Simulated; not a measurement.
# Hf2Ge4, a composed functional: a self-consistent calculation at fixed positions

Program: an electronic-structure code (development build), plane waves with its own PAW datasets. The cell is disordered. It was generated, and needn't be a real material.

## Input

Lengths are in Å, energies in eV and positions fractional. Keys for the starting density, mixing and convergence are left out.

```yaml
crystal:
  lattice:
    - [4.794272, 0.191545, 1.176472]
    - [-0.684113, 4.184554, 0.449806]
    - [-0.275339, -1.212406, 5.841669]
  atoms:
    - { symbol: Hf, position: [0.145295, 0.744625, 0.316754] }
    - { symbol: Hf, position: [0.632992, 0.279985, 0.225442] }
    - { symbol: Ge, position: [0.621702, 0.587303, 0.669738] }
    - { symbol: Ge, position: [0.179413, 0.205494, 0.992401] }
    - { symbol: Ge, position: [0.121586, 0.673186, 0.789005] }
    - { symbol: Ge, position: [0.875675, 0.11883, 0.69709] }
kpoints:
  mp_grid: { grid: [4, 4, 3], shift: [0.5, 0.0, 0.5] }
magnetization:
  spin_polarized: false
scf:
  occupations: { method: fermi_dirac, width: 0.048 }
  lower_state_search: "off"
hamiltonian:
  pseudopotentials: { kind: paw }
  xc: { exchange: rpw86, correlation: lda }
basis:
  ecutwfc: 420
```

## Result

- Free energy: -49197.2396 eV per cell, -8199.5399 eV per atom (its zero depends on the PAW datasets)
- Energy extrapolated to zero smearing: -49197.2179 eV per cell
- Valence electrons: 108
- k-points at the start of the run: 24
- Spin: not polarised

Electrons near each atom are the smooth valence density's integral over a sphere (radii in Å: Hf 1.40, Ge 1.40). The spheres may overlap, only waves up to 11 Å⁻¹ are summed, and the values aren't ionic charges.

| Atom | Electrons |
|---|---|
| Hf 1 | 23.95 |
| Hf 2 | 23.88 |
| Ge 3 | 13.19 |
| Ge 4 | 13.37 |
| Ge 5 | 13.34 |
| Ge 6 | 13.31 |

Long-wave Fourier components of the smooth valence density, as its integral over the cell times exp(-iG·r), in electrons:

| h k l | d, Å | Re | Im |
|---|---|---|---|
| 0 0 1 | 5.859 | -0.45 | -8.35 |
| 1 0 0 | 4.844 | 12.2 | -3.47 |
| 0 1 0 | 4.234 | -8.11 | -2.29 |
| 1 0 1 | 4.099 | -5.21 | 1.17 |
| 0 1 -1 | 3.558 | 11.1 | -18.0 |
| 1 0 -1 | 3.451 | 6.55 | -18.8 |
| 1 -1 0 | 3.319 | -15.2 | -19.0 |
| 0 1 1 | 3.318 | -4.28 | -19.3 |
| 1 -1 1 | 3.135 | -21.3 | 24.8 |
| 1 1 0 | 3.071 | 36.3 | 14.1 |
| 0 0 2 | 2.929 | -39.3 | -1.09 |
| 1 1 1 | 2.786 | 3.58 | -15.1 |
| 1 0 2 | 2.725 | 26.6 | 1.67 |
| 1 -1 -1 | 2.691 | 31.6 | -21.0 |

This state isn't known to be the ground state.
